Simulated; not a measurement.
# NdAg2In, PBE: a self-consistent calculation at fixed positions

Program: an electronic-structure code (development build), plane waves with its own PAW datasets. The cell is strained, with displaced atoms. It was generated, and needn't be a real material.

## Input

Lengths are in Å, energies in eV and positions fractional. Keys for the starting density, mixing and convergence are left out.

```yaml
crystal:
  lattice:
    - [-0.023151, 3.518764, 3.539302]
    - [3.55787, -0.005811, 3.521962]
    - [3.572823, 3.516377, -0.020764]
  atoms:
    - { symbol: Nd, position: [0.509996, 0.507001, 0.467554] }
    - { symbol: Ag, position: [0.264278, 0.245345, 0.240234] }
    - { symbol: Ag, position: [0.755449, 0.747253, 0.738969] }
    - { symbol: In, position: [0.005553, 0.008765, 0.996244] }
kpoints:
  mp_grid: { grid: [5, 5, 5], shift: [0.5, 0.0, 0.0] }
magnetization:
  spin_polarized: false
scf:
  occupations: { method: fermi_dirac }
  lower_state_search: "off"
hamiltonian:
  pseudopotentials: { kind: paw }
  xc: pbe
basis:
  ecutwfc: 420
```

## Result

- Free energy: -28109.5810 eV per cell, -7027.3953 eV per atom (its zero depends on the PAW datasets)
- Energy extrapolated to zero smearing: -28109.2618 eV per cell
- Valence electrons: 65
- k-points at the start of the run: 63
- Spin: not polarised

Electrons near each atom are the smooth valence density's integral over a sphere (radii in Å: Nd 1.40, Ag 1.40, In 1.40). The spheres may overlap, only waves up to 11 Å⁻¹ are summed, and the values aren't ionic charges.

| Atom | Electrons |
|---|---|
| Nd 1 | 11.55 |
| Ag 2 | 18.10 |
| Ag 3 | 18.10 |
| In 4 | 11.44 |

Long-wave Fourier components of the smooth valence density, as its integral over the cell times exp(-iG·r), in electrons:

| h k l | d, Å | Re | Im |
|---|---|---|---|
| 1 0 0 | 4.111 | -0.31 | 0.28 |
| 0 0 1 | 4.107 | 0.59 | -1.61 |
| 0 1 0 | 4.084 | 0.71 | -0.12 |
| 1 1 1 | 4.075 | 1.33 | -1.48 |
| 0 1 1 | 3.577 | -11.6 | -1.50 |
| 1 1 0 | 3.541 | -11.7 | -0.53 |
| 1 0 1 | 3.521 | -11.7 | 0.92 |
| 1 0 -1 | 2.530 | 32.9 | -4.49 |
| 1 -1 0 | 2.512 | 32.9 | -1.82 |
| 1 1 2 | 2.506 | 32.6 | 3.20 |
| 1 2 1 | 2.503 | 32.8 | 0.59 |
| 0 1 -1 | 2.498 | 32.6 | -2.62 |
| 2 1 1 | 2.495 | 32.7 | -1.22 |
| 1 -1 -1 | 2.159 | 2.06 | 0.75 |

This state isn't known to be the ground state.
